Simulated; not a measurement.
# Ru6La3Li6, a composed functional: a self-consistent calculation at fixed positions

Program: an electronic-structure code (development build), plane waves with its own PAW datasets. The cell is a known structure type with other elements put in, at an estimated volume. It was generated, and needn't be a real material.

## Input

Lengths are in Å, energies in eV and positions fractional. Keys for the starting density, mixing and convergence are left out.

```yaml
crystal:
  lattice:
    - [3.416493, 5.917539, 0.0]
    - [-3.416493, 5.917539, 0.0]
    - [0.0, 0.0, 5.924129]
  atoms:
    - { symbol: Ru, position: [0.34, 0.67, 0.27] }
    - { symbol: Ru, position: [0.99, 0.34, 0.27] }
    - { symbol: Ru, position: [0.67, 0.99, 0.27] }
    - { symbol: Ru, position: [0.66, 0.33, 0.73] }
    - { symbol: Ru, position: [0.01, 0.66, 0.73] }
    - { symbol: Ru, position: [0.33, 0.01, 0.73] }
    - { symbol: La, position: [0.0, 0.0, 0.0] }
    - { symbol: La, position: [0.3333, 0.3334, 0.02] }
    - { symbol: La, position: [0.6667, 0.6666, 0.98] }
    - { symbol: Li, position: [0.35, 0.68, 0.63] }
    - { symbol: Li, position: [0.97, 0.35, 0.63] }
    - { symbol: Li, position: [0.68, 0.97, 0.63] }
    - { symbol: Li, position: [0.65, 0.32, 0.37] }
    - { symbol: Li, position: [0.03, 0.65, 0.37] }
    - { symbol: Li, position: [0.32, 0.03, 0.37] }
kpoints:
  mp_grid: { grid: [3, 3, 3], shift: [0.0, 0.0, 0.0] }
magnetization:
  spin_polarized: false
scf:
  occupations: { method: fermi_dirac, width: 0.0703 }
  lower_state_search: "off"
hamiltonian:
  pseudopotentials: { kind: paw }
  xc:
    exchange: { pbe: { weight: 1.0, kappa: 0.555, mu: 0.2753 } }
    correlation: { pbe: { weight: 1.0, beta: 0.0666 } }
basis:
  ecutwfc: 420
```

## Result

- Free energy: -55546.3614 eV per cell, -3703.0908 eV per atom (its zero depends on the PAW datasets)
- Energy extrapolated to zero smearing: -55546.2288 eV per cell
- Valence electrons: 147
- k-points at the start of the run: 14
- Spin: not polarised

Electrons near each atom are the smooth valence density's integral over a sphere (radii in Å: Ru 1.40, La 1.40, Li 1.40). The spheres may overlap, only waves up to 11 Å⁻¹ are summed, and the values aren't ionic charges.

| Atom | Electrons |
|---|---|
| Ru 1 | 15.28 |
| Ru 2 | 15.28 |
| Ru 3 | 15.28 |
| Ru 4 | 15.28 |
| Ru 5 | 15.28 |
| Ru 6 | 15.28 |
| La 7 | 8.60 |
| La 8 | 8.62 |
| La 9 | 8.62 |
| Li 10 | 3.89 |
| Li 11 | 3.89 |
| Li 12 | 3.89 |
| Li 13 | 3.89 |
| Li 14 | 3.89 |
| Li 15 | 3.89 |

Long-wave Fourier components of the smooth valence density, as its integral over the cell times exp(-iG·r), in electrons:

| h k l | d, Å | Re | Im |
|---|---|---|---|
| 0 0 1 | 5.924 | 3.50 | 0.00 |
| 0 1 0 | 5.918 | -0.72 | 0.00 |
| 1 0 0 | 5.918 | -0.71 | 0.00 |
| 1 1 0 | 5.918 | -0.71 | 0.00 |
| 0 1 1 | 4.187 | 0.17 | 0.00 |
| 0 1 -1 | 4.187 | 0.22 | 0.00 |
| 1 0 1 | 4.187 | 0.18 | 0.00 |
| 1 0 -1 | 4.187 | 0.23 | 0.00 |
| 1 1 1 | 4.187 | 0.23 | 0.00 |
| 1 1 -1 | 4.187 | 0.18 | 0.00 |
| 1 -1 0 | 3.417 | -23.4 | 0.00 |
| 1 2 0 | 3.417 | -23.4 | 0.00 |
| 2 1 0 | 3.417 | -23.4 | 0.00 |
| 0 0 2 | 2.962 | -45.0 | 0.00 |

This state isn't known to be the ground state.
